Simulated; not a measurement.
# AsGe2Rh2, a composed functional: a self-consistent calculation at fixed positions

Program: an electronic-structure code (development build), plane waves with its own PAW datasets. The cell is a known structure type with other elements put in, at an estimated volume. It was generated, and needn't be a real material.

## Input

Lengths are in Å, energies in eV and positions fractional. Keys for the starting density, mixing and convergence are left out.

```yaml
crystal:
  lattice:
    - [0.0, 3.991282, 0.0]
    - [3.991282, 0.0, 0.0]
    - [1.995641, 1.995641, -4.964541]
  atoms:
    - { symbol: As, position: [0.0, 0.0, 0.0] }
    - { symbol: Ge, position: [0.378, 0.378, 0.244] }
    - { symbol: Ge, position: [0.622, 0.622, 0.756] }
    - { symbol: Rh, position: [0.75, 0.25, 0.5] }
    - { symbol: Rh, position: [0.25, 0.75, 0.5] }
kpoints:
  mp_grid: { grid: [3, 3, 3], shift: [0, 0, 0] }
magnetization:
  spin_polarized: false
scf:
  occupations: { method: fermi_dirac }
hamiltonian:
  pseudopotentials: { kind: paw }
  xc: { preset: r2scan0, exx: 0.158 }
basis:
  ecutwfc: 500
```

## Result

The hybrid ran on the mesh above. Its free energy and density were then corrected to a 5×5×4 mesh, by adding the change that an r2SCAN run showed between the two meshes.

- Free energy: -26297.2433 eV per cell, -5259.4487 eV per atom (its zero depends on the PAW datasets)
- Valence electrons: 77
- k-points at the start of the run: 6
- Spin: not polarised

Electrons near each atom are the smooth valence density's integral over a sphere (radii in Å: As 1.40, Ge 1.40, Rh 1.40). The spheres may overlap, only waves up to 11 Å⁻¹ are summed, and the values aren't ionic charges.

| Atom | Electrons |
|---|---|
| As 1 | 13.70 |
| Ge 2 | 13.48 |
| Ge 3 | 13.48 |
| Rh 4 | 16.65 |
| Rh 5 | 16.65 |

Long-wave Fourier components of the smooth valence density, as its integral over the cell times exp(-iG·r), in electrons:

| h k l | d, Å | Re | Im |
|---|---|---|---|
| 0 0 1 | 4.965 | -14.9 | 0.00 |
| 0 1 0 | 3.703 | -4.23 | 0.00 |
| 0 1 1 | 3.703 | -4.23 | 0.00 |
| 1 0 0 | 3.703 | -4.23 | 0.00 |
| 1 0 1 | 3.703 | -4.23 | 0.00 |
| 1 1 1 | 2.822 | 7.74 | 0.00 |
| 1 -1 0 | 2.822 | 7.75 | 0.00 |
| 0 1 2 | 2.548 | 20.6 | 0.00 |
| 0 1 -1 | 2.548 | 20.5 | 0.00 |
| 1 0 2 | 2.548 | 20.6 | 0.00 |
| 1 0 -1 | 2.548 | 20.5 | 0.00 |
| 0 0 2 | 2.482 | 9.55 | 0.00 |
| 1 1 0 | 2.454 | 26.8 | 0.00 |
| 1 1 2 | 2.454 | 26.8 | 0.00 |

This state isn't known to be the ground state.
